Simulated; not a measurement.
# Ga2Pt2Mn2, a composed functional: a self-consistent calculation at fixed positions

Program: an electronic-structure code (development build), plane waves with its own PAW datasets. The cell is a crystal's, with a point defect. It was generated, and needn't be a real material.

## Input

Lengths are in Å, energies in eV and positions fractional. Keys for the starting density, mixing and convergence are left out.

```yaml
crystal:
  lattice:
    - [4.304805, 0.060657, -0.024374]
    - [-2.099871, 3.803689, 0.020898]
    - [-0.031402, 0.012959, 5.45088]
  atoms:
    - { symbol: Ga, position: [0.391044, 0.681259, 0.739419] }
    - { symbol: Ga, position: [0.627751, 0.357587, 0.225933] }
    - { symbol: Pt, position: [0.306321, 0.673119, 0.209006] }
    - { symbol: Mn, position: [0.682721, 0.35179, 0.720052] }
    - { symbol: Mn, position: [0.037215, 0.040012, 0.006328] }
    - { symbol: Pt, position: [0.002341, 0.978771, 0.501894] }
kpoints:
  mp_grid: { grid: [5, 5, 4], shift: [0.5, 0.5, 0.5] }
magnetization:
  spin_polarized: false
scf:
  occupations: { method: fermi_dirac, width: 0.0157 }
  lower_state_search: "off"
hamiltonian:
  pseudopotentials: { kind: paw }
  xc: { exchange: r2scan, correlation: pbe }
basis:
  ecutwfc: 500
```

## Result

- Free energy: -40453.9644 eV per cell, -6742.3274 eV per atom (its zero depends on the PAW datasets)
- Energy extrapolated to zero smearing: -40453.9605 eV per cell
- Valence electrons: 92
- k-points at the start of the run: 50
- Spin: not polarised

Electrons near each atom are the smooth valence density's integral over a sphere (radii in Å: Ga 1.40, Pt 1.40, Mn 1.40). The spheres may overlap, only waves up to 11 Å⁻¹ are summed, and the values aren't ionic charges.

| Atom | Electrons |
|---|---|
| Ga 1 | 12.28 |
| Ga 2 | 12.38 |
| Pt 3 | 17.21 |
| Mn 4 | 14.49 |
| Mn 5 | 14.41 |
| Pt 6 | 17.00 |

Long-wave Fourier components of the smooth valence density, as the integral over the cell of the density times exp(-iG·r), in electrons:

| h k l | d, Å | Re | Im |
|---|---|---|---|
| 0 0 1 | 5.451 | 0.33 | -1.98 |
| 0 1 0 | 3.833 | 0.62 | 2.20 |
| 1 0 0 | 3.798 | 0.16 | -3.53 |
| 1 -1 0 | 3.709 | 6.34 | -2.59 |
| 0 1 1 | 3.143 | 0.75 | -1.25 |
| 0 1 -1 | 3.128 | -4.04 | -2.10 |
| 1 0 -1 | 3.127 | 5.83 | -3.86 |
| 1 0 1 | 3.105 | -9.02 | -7.06 |
| 1 -1 -1 | 3.084 | -0.66 | 2.92 |
| 1 -1 1 | 3.049 | -2.23 | 4.43 |
| 0 0 2 | 2.725 | -14.9 | -13.2 |
| 0 1 2 | 2.226 | 30.7 | 2.70 |
| 1 1 0 | 2.224 | 44.6 | -6.36 |
| 1 0 -2 | 2.222 | 31.7 | -7.38 |

This state isn't known to be the ground state. Spin polarisation was switched off, and a magnetic state may lie much lower.
